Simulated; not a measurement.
# Hf2GeTe8, PBE: a self-consistent calculation at fixed positions

Program: an electronic-structure code (development build), plane waves with its own PAW datasets. The cell is a crystal's, with a point defect. It was generated, and needn't be a real material.

## Input

Lengths are in Å, energies in eV and positions fractional. Keys for the starting density, mixing and convergence are left out.

```yaml
crystal:
  lattice:
    - [4.079553, 0.007637, -0.015225]
    - [2.024468, -8.149889, -0.002338]
    - [0.041982, 0.007256, -11.229158]
  atoms:
    - { symbol: Hf, position: [0.646738, 0.699678, 0.772545] }
    - { symbol: Hf, position: [0.344076, 0.307337, 0.265993] }
    - { symbol: Ge, position: [0.772495, 0.454153, 0.962132] }
    - { symbol: Te, position: [0.012765, 0.963238, 0.744108] }
    - { symbol: Te, position: [0.984077, 0.04155, 0.244285] }
    - { symbol: Te, position: [0.116094, 0.793677, 0.959442] }
    - { symbol: Te, position: [0.895869, 0.200058, 0.464013] }
    - { symbol: Te, position: [0.289032, 0.438287, 0.700654] }
    - { symbol: Te, position: [0.720981, 0.553364, 0.200278] }
    - { symbol: Te, position: [0.378651, 0.240977, 0.002155] }
    - { symbol: Te, position: [0.621366, 0.757529, 0.500615] }
kpoints:
  mp_grid: { grid: [5, 3, 2], shift: [0.5, 0.0, 0.5] }
magnetization:
  spin_polarized: false
scf:
  occupations: { method: fermi_dirac, width: 0.0372 }
  lower_state_search: "off"
hamiltonian:
  pseudopotentials: { kind: paw }
  xc: pbe
basis:
  ecutwfc: 420
```

## Result

- Free energy: -91580.8868 eV per cell, -8325.5352 eV per atom (its zero depends on the PAW datasets)
- Energy extrapolated to zero smearing: -91580.8734 eV per cell
- Valence electrons: 194
- k-points at the start of the run: 15
- Spin: not polarised

Electrons near each atom are the smooth valence density's integral over a sphere (radii in Å: Hf 1.40, Ge 1.40, Te 1.40). The spheres may overlap, only waves up to 11 Å⁻¹ are summed, and the values aren't ionic charges.

| Atom | Electrons |
|---|---|
| Hf 1 | 23.78 |
| Hf 2 | 23.75 |
| Ge 3 | 12.74 |
| Te 4 | 14.06 |
| Te 5 | 14.08 |
| Te 6 | 14.08 |
| Te 7 | 14.02 |
| Te 8 | 14.01 |
| Te 9 | 14.12 |
| Te 10 | 14.11 |
| Te 11 | 13.89 |

Long-wave Fourier components of the smooth valence density, as its integral over the cell times exp(-iG·r), in electrons:

| h k l | d, Å | Re | Im |
|---|---|---|---|
| 0 0 1 | 11.229 | 14.0 | 3.37 |
| 0 1 0 | 8.154 | -17.7 | -4.28 |
| 0 1 -1 | 6.602 | 34.5 | 4.20 |
| 0 1 1 | 6.594 | -59.6 | 0.99 |
| 0 0 2 | 5.614 | -31.0 | 10.8 |
| 0 1 -2 | 4.627 | 7.93 | -8.87 |
| 0 1 2 | 4.622 | 4.96 | 4.57 |
| 0 2 0 | 4.077 | -27.0 | 6.71 |
| 1 0 0 | 3.961 | -2.97 | 9.97 |
| 1 1 0 | 3.954 | 0.00 | -11.6 |
| 0 2 -1 | 3.834 | 12.4 | 7.05 |
| 0 2 1 | 3.830 | 3.42 | 8.10 |
| 1 0 1 | 3.744 | -7.73 | -9.10 |
| 0 0 3 | 3.743 | 5.04 | 8.32 |

This state isn't known to be the ground state.
